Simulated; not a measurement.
# ICu, a composed functional: a self-consistent calculation at fixed positions

Program: an electronic-structure code (development build), plane waves with its own PAW datasets. The cell is a known structure type with other elements put in, then strained and with its atoms displaced. It was generated, and needn't be a real material.

## Input

Lengths are in Å, energies in eV and positions fractional. Keys for the starting density, mixing and convergence are left out.

```yaml
crystal:
  lattice:
    - [-0.008368, 2.900318, 2.866599]
    - [2.744919, 0.061598, 2.796633]
    - [2.800006, 2.885439, 0.006511]
  atoms:
    - { symbol: I, position: [0.982497, 0.973476, 0.018649] }
    - { symbol: Cu, position: [0.511398, 0.47711, 0.507799] }
kpoints:
  mp_grid: { grid: [6, 6, 6], shift: [0.0, 0.5, 0.0] }
magnetization:
  spin_polarized: false
scf:
  occupations: { method: fermi_dirac, width: 0.0213 }
  lower_state_search: "off"
hamiltonian:
  pseudopotentials: { kind: paw }
  xc: { exchange: r2scan, correlation: pbe }
basis:
  ecutwfc: 500
```

## Result

- Free energy: -14158.1689 eV per cell, -7079.0845 eV per atom (its zero depends on the PAW datasets)
- Energy extrapolated to zero smearing: -14158.1689 eV per cell
- Valence electrons: 36
- k-points at the start of the run: 108
- Spin: not polarised

Electrons near each atom are the smooth valence density's integral over a sphere (radii in Å: I 1.40, Cu 1.40). The spheres may overlap, only waves up to 11 Å⁻¹ are summed, and the values aren't ionic charges.

| Atom | Electrons |
|---|---|
| I 1 | 15.17 |
| Cu 2 | 18.23 |

Long-wave Fourier components of the smooth valence density, as its integral over the cell times exp(-iG·r), in electrons:

| h k l | d, Å | Re | Im |
|---|---|---|---|
| 1 0 0 | 3.293 | -4.30 | 2.30 |
| 1 1 1 | 3.280 | -4.42 | 1.38 |
| 0 0 1 | 3.272 | -4.35 | -0.53 |
| 0 1 0 | 3.187 | -4.36 | -0.38 |
| 1 0 1 | 2.861 | 23.9 | -1.80 |
| 1 1 0 | 2.827 | 23.4 | 3.62 |
| 0 1 1 | 2.776 | 23.4 | 1.80 |
| 2 1 1 | 2.039 | 18.0 | 1.18 |
| 1 1 2 | 2.009 | 18.0 | -0.03 |
| 1 0 -1 | 2.004 | 17.8 | 1.19 |
| 0 1 -1 | 1.984 | 17.4 | 3.98 |
| 1 -1 0 | 1.976 | 17.5 | -2.80 |
| 1 2 1 | 1.958 | 17.1 | 3.89 |
| 2 1 2 | 1.736 | -4.95 | 1.80 |

This state isn't known to be the ground state.
